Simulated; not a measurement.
# Ga2Ru2, BLYP +U: a self-consistent calculation at fixed positions

Program: an electronic-structure code (development build), plane waves with its own PAW datasets. The cell is strained, with displaced atoms. It was generated, and needn't be a real material.

## Input

Lengths are in Å, energies in eV and positions fractional. Keys for the starting density, mixing and convergence are left out.

```yaml
crystal:
  lattice:
    - [5.995245, 0.071567, -0.031105]
    - [0.035784, 2.90645, 0.009494]
    - [-0.015552, 0.009494, 3.069367]
  atoms:
    - { symbol: Ga, position: [0.993565, 0.038704, 0.911701] }
    - { symbol: Ga, position: [0.486272, 0.045643, 0.03462] }
    - { symbol: Ru, position: [0.250068, 0.503816, 0.484551] }
    - { symbol: Ru, position: [0.72887, 0.48225, 0.512798] }
kpoints:
  mp_grid: { grid: [3, 6, 6], shift: [0.5, 0.0, 0.5] }
magnetization:
  spin_polarized: false
scf:
  occupations: { method: fermi_dirac }
  lower_state_search: "off"
hamiltonian:
  pseudopotentials: { kind: paw }
  xc: blyp
  hubbard:
    projectors: all-electron-ortho-atomic
    sites: [{ species: Ga, l: d, u_eff: 2.2 }]
basis:
  ecutwfc: 420
```

## Result

- Free energy: -19370.2665 eV per cell, -4842.5666 eV per atom (its zero depends on the PAW datasets)
- Energy extrapolated to zero smearing: -19370.2178 eV per cell
- Valence electrons: 58
- k-points at the start of the run: 54
- Spin: not polarised

Electrons near each atom are the smooth valence density's integral over a sphere (radii in Å: Ga 1.40, Ru 1.40). The spheres may overlap, only waves up to 11 Å⁻¹ are summed, and the values aren't ionic charges.

| Atom | Electrons |
|---|---|
| Ga 1 | 12.59 |
| Ga 2 | 12.75 |
| Ru 3 | 15.49 |
| Ru 4 | 15.45 |

Eigenvalues of the Hubbard occupation matrices (for one spin):

- Ga 1 3d: 1.00 1.00 1.00 1.00 1.00
- Ga 2 3d: 1.00 1.00 1.00 1.00 1.00

Long-wave Fourier components of the smooth valence density, as the integral over the cell of the density times exp(-iG·r), in electrons:

| h k l | d, Å | Re | Im |
|---|---|---|---|
| 1 0 0 | 5.994 | -1.84 | -0.66 |
| 0 0 1 | 3.069 | -2.97 | 2.73 |
| 2 0 0 | 2.997 | -1.08 | -0.24 |
| 0 1 0 | 2.906 | -1.52 | -5.58 |
| 1 0 -1 | 2.743 | 2.05 | -6.73 |
| 1 0 1 | 2.720 | -1.83 | 5.98 |
| 1 1 0 | 2.640 | 2.27 | 0.24 |
| 1 -1 0 | 2.590 | 0.21 | -0.71 |
| 2 0 -1 | 2.155 | 26.0 | 1.02 |
| 2 0 1 | 2.133 | 25.9 | 5.80 |
| 0 1 1 | 2.117 | 25.9 | -0.63 |
| 2 1 0 | 2.112 | 26.5 | 0.16 |
| 0 1 -1 | 2.103 | 24.6 | -5.23 |
| 2 -1 0 | 2.061 | 25.1 | 6.48 |

This state isn't known to be the ground state.
